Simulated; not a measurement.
# V4O4, r2SCAN +U with spin-orbit coupling: a self-consistent calculation at fixed positions

Program: an electronic-structure code (development build), plane waves with its own PAW datasets. The cell is a known structure type with other elements put in, at an estimated volume. It was generated, and needn't be a real material.

## Input

Lengths are in Å, energies in eV and positions fractional. Keys for the starting density, mixing and convergence are left out.

```yaml
crystal:
  lattice:
    - [3.209281, 0.0, 0.0]
    - [-3.20928, 5.558644, 0.0]
    - [0.0, 0.0, 5.143344]
  atoms:
    - { symbol: V, position: [0.66667, 0.166665, 0.0], spin: 2, spin_axis: [1.0, 0.0, 0.0] }
    - { symbol: V, position: [0.66667, 0.666665, 0.0], spin: 2, spin_axis: [1.0, 0.0, 0.0] }
    - { symbol: V, position: [0.33334, 0.333335, 0.5], spin: 2, spin_axis: [1.0, 0.0, 0.0] }
    - { symbol: V, position: [0.33334, 0.833335, 0.5], spin: 2, spin_axis: [1.0, 0.0, 0.0] }
    - { symbol: O, position: [0.66667, 0.166665, 0.345] }
    - { symbol: O, position: [0.66667, 0.666665, 0.345] }
    - { symbol: O, position: [0.33334, 0.333335, 0.845] }
    - { symbol: O, position: [0.33334, 0.833335, 0.845] }
kpoints:
  mp_grid: { grid: [6, 3, 4], shift: [0.0, 0.0, 0.5] }
magnetization:
  noncollinear: true
  spin_orbit: true
scf:
  occupations: { method: fermi_dirac }
hamiltonian:
  pseudopotentials: { kind: paw_fr }
  xc: r2scan
  hubbard:
    projectors: all-electron-ortho-atomic
    sites: [{ species: V, l: d, u_eff: 3.12 }]
basis:
  ecutwfc: 500
```

## Result

- Free energy: -13934.6840 eV per cell, -1741.8355 eV per atom (its zero depends on the PAW datasets)
- Energy extrapolated to zero smearing: -13934.6785 eV per cell
- Valence electrons: 76
- k-points at the start of the run: 72 (the crystal's symmetry wasn't imposed)
- Spin: spinor wavefunctions
- Total spin moment of the cell: about (0.0, 0.0, 0.0) μB

Electrons near each atom are the smooth valence density's integral over a sphere (radii in Å: V 1.40, O 0.95). The spheres may overlap, only waves up to 11 Å⁻¹ are summed, and the values aren't ionic charges. The spin moments are the program's own, under a smooth weight round each atom that overlaps its neighbours', so an atom can show some of a neighbour's spin and they needn't add up to the total.

| Atom | Electrons | Spin moment (x, y, z), μB |
|---|---|---|
| V 1 | 12.96 | 2.11, 0.00, 0.00 |
| V 2 | 12.96 | -2.11, 0.00, 0.00 |
| V 3 | 12.96 | -2.11, 0.00, 0.00 |
| V 4 | 12.96 | 2.11, 0.00, 0.00 |
| O 5 | 5.93 | 0.04, 0.00, 0.00 |
| O 6 | 5.93 | -0.04, 0.00, 0.00 |
| O 7 | 5.93 | -0.04, 0.00, 0.00 |
| O 8 | 5.93 | 0.04, 0.00, 0.00 |

Eigenvalues of the Hubbard occupation matrices (spin and orbital together):

- V 1 3d: 0.06 0.07 0.12 0.13 0.14 0.17 0.17 0.81 0.96 0.98
- V 2 3d: 0.06 0.07 0.12 0.13 0.14 0.17 0.17 0.81 0.96 0.98
- V 3 3d: 0.06 0.07 0.12 0.13 0.14 0.17 0.17 0.81 0.96 0.98
- V 4 3d: 0.06 0.07 0.12 0.13 0.14 0.17 0.17 0.81 0.96 0.98

Long-wave Fourier components of the smooth valence density, as the integral over the cell of the density times exp(-iG·r), in electrons:

| h k l | d, Å | Re | Im |
|---|---|---|---|
| 0 2 0 | 2.779 | -24.7 | 0.00 |
| 1 0 0 | 2.779 | -24.5 | 0.00 |
| 1 -2 0 | 2.779 | -24.5 | 0.00 |
| 0 0 2 | 2.572 | 23.9 | 15.3 |
| 0 2 1 | 2.445 | -11.0 | -17.0 |
| 0 2 -1 | 2.445 | 11.0 | -17.0 |
| 1 0 1 | 2.445 | 11.1 | 17.3 |
| 1 0 -1 | 2.445 | -11.1 | 17.3 |
| 1 -2 1 | 2.445 | -11.1 | -17.3 |
| 1 -2 -1 | 2.445 | 11.1 | -17.3 |
| 0 2 2 | 1.888 | -8.80 | -4.95 |
| 0 2 -2 | 1.888 | -8.80 | 4.95 |
| 1 0 2 | 1.888 | -8.82 | -5.16 |
| 1 0 -2 | 1.888 | -8.82 | 5.16 |

This state isn't known to be the ground state.
